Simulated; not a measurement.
# Te2O4Co4, PBE +U: a self-consistent calculation at fixed positions

Program: an electronic-structure code (development build), plane waves with its own PAW datasets. The cell is a known structure type with other elements put in, at an estimated volume. It was generated, and needn't be a real material.

## Input

Lengths are in Å, energies in eV and positions fractional. Keys for the starting density, mixing and convergence are left out.

```yaml
crystal:
  lattice:
    - [0.0, 3.39248092, 0.0]
    - [6.78496184, 0.0, 0.0]
    - [1.69624046, 1.69624046, -5.36699016]
  atoms:
    - { symbol: Te, position: [0.0, 0.0, 0.0] }
    - { symbol: Te, position: [0.0, 0.5, 0.0] }
    - { symbol: O, position: [0.25, 0.375, 0.5] }
    - { symbol: O, position: [0.25, 0.875, 0.5] }
    - { symbol: O, position: [0.75, 0.125, 0.5] }
    - { symbol: O, position: [0.75, 0.625, 0.5] }
    - { symbol: Co, position: [0.33969, 0.169845, 0.32062] }
    - { symbol: Co, position: [0.33969, 0.669845, 0.32062] }
    - { symbol: Co, position: [0.66031, 0.330155, 0.67938] }
    - { symbol: Co, position: [0.66031, 0.830155, 0.67938] }
kpoints:
  mp_grid: { grid: [6, 3, 4], shift: [0.5, 0.5, 0.5] }
magnetization:
  spin_polarized: true
scf:
  occupations: { method: gaussian, width: 0.03 }
hamiltonian:
  pseudopotentials: { kind: paw }
  xc: pbe
  hubbard:
    projectors: all-electron-ortho-atomic
    sites: [{ species: Co, l: d, u_eff: 4.87 }]
basis:
  ecutwfc: 420
```

## Result

- Free energy: -36718.2360 eV per cell, -3671.8236 eV per atom (its zero depends on the PAW datasets)
- Energy extrapolated to zero smearing: -36718.2346 eV per cell
- Valence electrons: 124
- k-points at the start of the run: 36
- Spin: collinear
- Total spin moment of the cell: about 8.9 μB

Electrons near each atom are the smooth valence density's integral over a sphere (radii in Å: Te 1.40, O 0.95, Co 1.39). The spheres may overlap, only waves up to 11 Å⁻¹ are summed, and the values aren't ionic charges. The spin moments are the program's own, from other spheres that don't overlap.

| Atom | Electrons | Spin moment, μB |
|---|---|---|
| Te 1 | 14.11 | -0.27 |
| Te 2 | 14.11 | -0.27 |
| O 3 | 5.73 | -0.08 |
| O 4 | 5.73 | -0.08 |
| O 5 | 5.73 | -0.08 |
| O 6 | 5.73 | -0.08 |
| Co 7 | 16.98 | 2.25 |
| Co 8 | 16.98 | 2.25 |
| Co 9 | 16.98 | 2.25 |
| Co 10 | 16.98 | 2.25 |

Long-wave Fourier components of the smooth valence density, as its integral over the cell times exp(-iG·r), in electrons:

| h k l | d, Å | Re | Im |
|---|---|---|---|
| 0 0 1 | 5.367 | -21.7 | 0.00 |
| 0 2 0 | 3.235 | -7.62 | 0.00 |
| 0 2 1 | 3.235 | -7.62 | 0.00 |
| 1 0 0 | 3.235 | -7.62 | 0.00 |
| 1 0 1 | 3.235 | -7.62 | 0.00 |
| 0 0 2 | 2.683 | 3.76 | 0.00 |
| 0 2 2 | 2.462 | 59.6 | 0.00 |
| 0 2 -1 | 2.462 | 59.6 | 0.00 |
| 1 0 2 | 2.462 | 59.6 | 0.00 |
| 1 0 -1 | 2.462 | 59.6 | 0.00 |
| 1 2 1 | 2.399 | 43.9 | 0.00 |
| 1 -2 0 | 2.399 | 43.9 | 0.00 |
| 1 2 0 | 2.190 | 9.35 | 0.00 |
| 1 2 2 | 2.190 | 9.35 | 0.00 |

This state isn't known to be the ground state.
